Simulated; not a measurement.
# SrF3Co, PBE +U: a self-consistent calculation at fixed positions

Program: an electronic-structure code (development build), plane waves with its own PAW datasets. The cell is a crystal's, with a point defect. It was generated, and needn't be a real material.

## Input

Lengths are in Å, energies in eV and positions fractional. Keys for the starting density, mixing and convergence are left out.

```yaml
crystal:
  lattice:
    - [3.997237, 0.01474, 0.000373]
    - [0.01474, 4.014968, 0.01091]
    - [0.000373, 0.01091, 4.025713]
  atoms:
    - { symbol: Sr, position: [0.931699, 0.014628, 0.018965] }
    - { symbol: F, position: [0.970198, 0.579524, 0.516164] }
    - { symbol: F, position: [0.524482, 0.018952, 0.483209] }
    - { symbol: F, position: [0.479909, 0.500764, 0.004279] }
    - { symbol: Co, position: [0.487967, 0.473131, 0.470986] }
kpoints:
  mp_grid: { grid: [5, 5, 5], shift: [0.0, 0.0, 0.0] }
magnetization:
  spin_polarized: true
scf:
  occupations: { method: fermi_dirac }
hamiltonian:
  pseudopotentials: { kind: paw }
  xc: pbe
  hubbard:
    projectors: all-electron-ortho-atomic
    sites: [{ species: Co, l: d, u_eff: 3.32 }]
basis:
  ecutwfc: 420
```

## Result

- Free energy: -11097.2922 eV per cell, -2219.4584 eV per atom (its zero depends on the PAW datasets)
- Energy extrapolated to zero smearing: -11097.2876 eV per cell
- Valence electrons: 48
- k-points at the start of the run: 63
- Spin: collinear
- Total spin moment of the cell: about 2.0 μB

Electrons near each atom are the smooth valence density's integral over a sphere (radii in Å: Sr 1.40, F 0.96, Co 1.39). The spheres may overlap, only waves up to 11 Å⁻¹ are summed, and the values aren't ionic charges. The spin moments are the program's own, from other spheres that don't overlap.

| Atom | Electrons | Spin moment, μB |
|---|---|---|
| Sr 1 | 7.97 | 0.00 |
| F 2 | 6.74 | 0.04 |
| F 3 | 6.78 | 0.02 |
| F 4 | 6.76 | 0.03 |
| Co 5 | 17.27 | 1.69 |

Eigenvalues of the Hubbard occupation matrices (spin up; spin down):

- Co 5 3d: 0.98 0.98 0.99 0.99 0.99; 0.06 0.07 0.96 0.97 0.97

Long-wave Fourier components of the smooth valence density, as its integral over the cell times exp(-iG·r), in electrons:

| h k l | d, Å | Re | Im |
|---|---|---|---|
| 0 0 1 | 4.026 | -14.1 | -3.51 |
| 0 1 0 | 4.015 | -13.4 | -0.70 |
| 1 0 0 | 3.997 | -14.8 | 2.80 |
| 0 1 1 | 2.850 | 9.57 | 0.55 |
| 1 1 0 | 2.843 | 11.2 | 8.22 |
| 1 0 1 | 2.837 | 10.8 | 3.25 |
| 1 0 -1 | 2.836 | 10.7 | -2.76 |
| 0 1 -1 | 2.835 | 11.1 | -1.04 |
| 1 -1 0 | 2.822 | 11.9 | -1.50 |
| 1 1 1 | 2.327 | 6.60 | -6.07 |
| 1 1 -1 | 2.318 | 5.34 | -1.29 |
| 1 -1 -1 | 2.315 | 4.43 | 8.23 |
| 1 -1 1 | 2.307 | 5.05 | 3.62 |
| 0 0 2 | 2.013 | 23.2 | 2.78 |

This state isn't known to be the ground state.
